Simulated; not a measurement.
# Rh4Si3Nb4, a composed functional: a self-consistent calculation at fixed positions

Program: an electronic-structure code (development build), plane waves with its own PAW datasets. The cell is a crystal's, with a point defect. It was generated, and needn't be a real material.

## Input

Lengths are in Å, energies in eV and positions fractional. Keys for the starting density, mixing and convergence are left out.

```yaml
crystal:
  lattice:
    - [6.34622, 0.021181, 0.045536]
    - [0.012434, 3.763079, -0.013704]
    - [0.052014, -0.026664, 7.302814]
  atoms:
    - { symbol: Rh, position: [0.152277, 0.254132, 0.564825] }
    - { symbol: Rh, position: [0.35424, 0.707213, 0.099739] }
    - { symbol: Rh, position: [0.642938, 0.264054, 0.937608] }
    - { symbol: Rh, position: [0.843335, 0.796082, 0.450888] }
    - { symbol: Si, position: [0.689994, 0.781502, 0.152837] }
    - { symbol: Si, position: [0.269749, 0.293109, 0.860411] }
    - { symbol: Si, position: [0.201772, 0.711885, 0.345811] }
    - { symbol: Nb, position: [0.990348, 0.168544, 0.178626] }
    - { symbol: Nb, position: [0.51232, 0.757327, 0.659179] }
    - { symbol: Nb, position: [0.565973, 0.278115, 0.3669] }
    - { symbol: Nb, position: [0.980112, 0.770531, 0.826327] }
kpoints:
  mp_grid: { grid: [3, 5, 3], shift: [0.5, 0.0, 0.0] }
magnetization:
  spin_polarized: false
scf:
  occupations: { method: methfessel_paxton, width: 0.0479 }
  lower_state_search: "off"
hamiltonian:
  pseudopotentials: { kind: paw }
  xc: { exchange: b88, correlation: pbe }
basis:
  ecutwfc: 420
```

## Result

- Free energy: -45867.4096 eV per cell, -4169.7645 eV per atom (its zero depends on the PAW datasets)
- Energy extrapolated to zero smearing: -45867.4094 eV per cell
- Valence electrons: 132
- k-points at the start of the run: 23
- Spin: not polarised

Electrons near each atom are the smooth valence density's integral over a sphere (radii in Å: Rh 1.40, Si 1.40, Nb 1.40). The spheres may overlap, only waves up to 11 Å⁻¹ are summed, and the values aren't ionic charges.

| Atom | Electrons |
|---|---|
| Rh 1 | 16.51 |
| Rh 2 | 16.88 |
| Rh 3 | 16.45 |
| Rh 4 | 16.67 |
| Si 5 | 4.37 |
| Si 6 | 3.91 |
| Si 7 | 4.49 |
| Nb 8 | 11.51 |
| Nb 9 | 11.28 |
| Nb 10 | 11.49 |
| Nb 11 | 11.21 |

Long-wave Fourier components of the smooth valence density, as its integral over the cell times exp(-iG·r), in electrons:

| h k l | d, Å | Re | Im |
|---|---|---|---|
| 0 0 1 | 7.302 | -3.65 | -3.62 |
| 1 0 0 | 6.346 | -1.27 | 4.36 |
| 1 0 1 | 4.824 | -9.94 | 0.04 |
| 1 0 -1 | 4.756 | -11.7 | -1.32 |
| 0 1 0 | 3.763 | 2.39 | 1.88 |
| 0 0 2 | 3.651 | 15.5 | -2.29 |
| 0 1 -1 | 3.355 | -1.46 | 0.32 |
| 0 1 1 | 3.335 | -5.35 | -2.10 |
| 1 1 0 | 3.246 | 9.26 | 5.42 |
| 1 -1 0 | 3.227 | 9.55 | 5.35 |
| 1 0 2 | 3.184 | -28.6 | 5.04 |
| 2 0 0 | 3.173 | 9.19 | -5.40 |
| 1 0 -2 | 3.145 | 23.4 | 2.41 |
| 1 1 1 | 2.967 | 27.5 | -11.0 |

This state isn't known to be the ground state.
